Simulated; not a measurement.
# TiCd, PBE: a self-consistent calculation at fixed positions

Program: an electronic-structure code (development build), plane waves with its own PAW datasets. The system is an isolated atom, molecule or cluster in a periodic box.

## Input

Lengths are in Å, energies in eV and positions fractional. Keys for the starting density, mixing and convergence are left out.

```yaml
crystal:
  lattice:
    - [7.336002, 0.0, 0.0]
    - [0.0, 9.472653, 0.0]
    - [0.0, 0.0, 9.036593]
  atoms:
    - { symbol: Ti, position: [0.642157, 0.801553, 0.660203] }
    - { symbol: Cd, position: [0.443529, 0.096452, 0.771709] }
kpoints:
  mp_grid: { grid: [1, 1, 1], shift: [0.0, 0.0, 0.0] }
magnetization:
  spin_polarized: false
scf:
  occupations: { method: fermi_dirac }
  lower_state_search: "off"
hamiltonian:
  pseudopotentials: { kind: paw }
  xc: pbe
basis:
  ecutwfc: 420
```

## Result

- Free energy: -10747.5059 eV per cell, -5373.7530 eV per atom (its zero depends on the PAW datasets)
- Energy extrapolated to zero smearing: -10747.2225 eV per cell
- Valence electrons: 32
- k-points at the start of the run: 1
- Spin: not polarised

Electrons near each atom are the smooth valence density's integral over a sphere (radii in Å: Ti 1.40, Cd 1.40). The spheres may overlap, only waves up to 11 Å⁻¹ are summed, and the values aren't ionic charges.

| Atom | Electrons |
|---|---|
| Ti 1 | 10.33 |
| Cd 2 | 18.60 |

Long-wave Fourier components of the smooth valence density, as its integral over the cell times exp(-iG·r), in electrons:

| h k l | d, Å | Re | Im |
|---|---|---|---|
| 0 1 0 | 9.473 | 19.2 | -0.21 |
| 0 0 1 | 9.037 | -3.36 | 28.2 |
| 1 0 0 | 7.336 | -24.0 | 1.88 |
| 0 1 1 | 6.539 | 2.11 | 10.9 |
| 0 1 -1 | 6.539 | -1.65 | -24.3 |
| 1 1 0 | 5.800 | -26.6 | 0.95 |
| 1 -1 0 | 5.800 | -4.76 | -5.99 |
| 1 0 1 | 5.696 | 0.60 | -26.6 |
| 1 0 -1 | 5.696 | 1.60 | 16.7 |
| 1 1 1 | 4.881 | 1.08 | -21.4 |
| 1 1 -1 | 4.881 | 3.92 | 26.1 |
| 1 -1 1 | 4.881 | 2.96 | -11.5 |
| 1 -1 -1 | 4.881 | -11.0 | -0.83 |
| 0 2 0 | 4.736 | -1.60 | -9.97 |

This state isn't known to be the ground state.
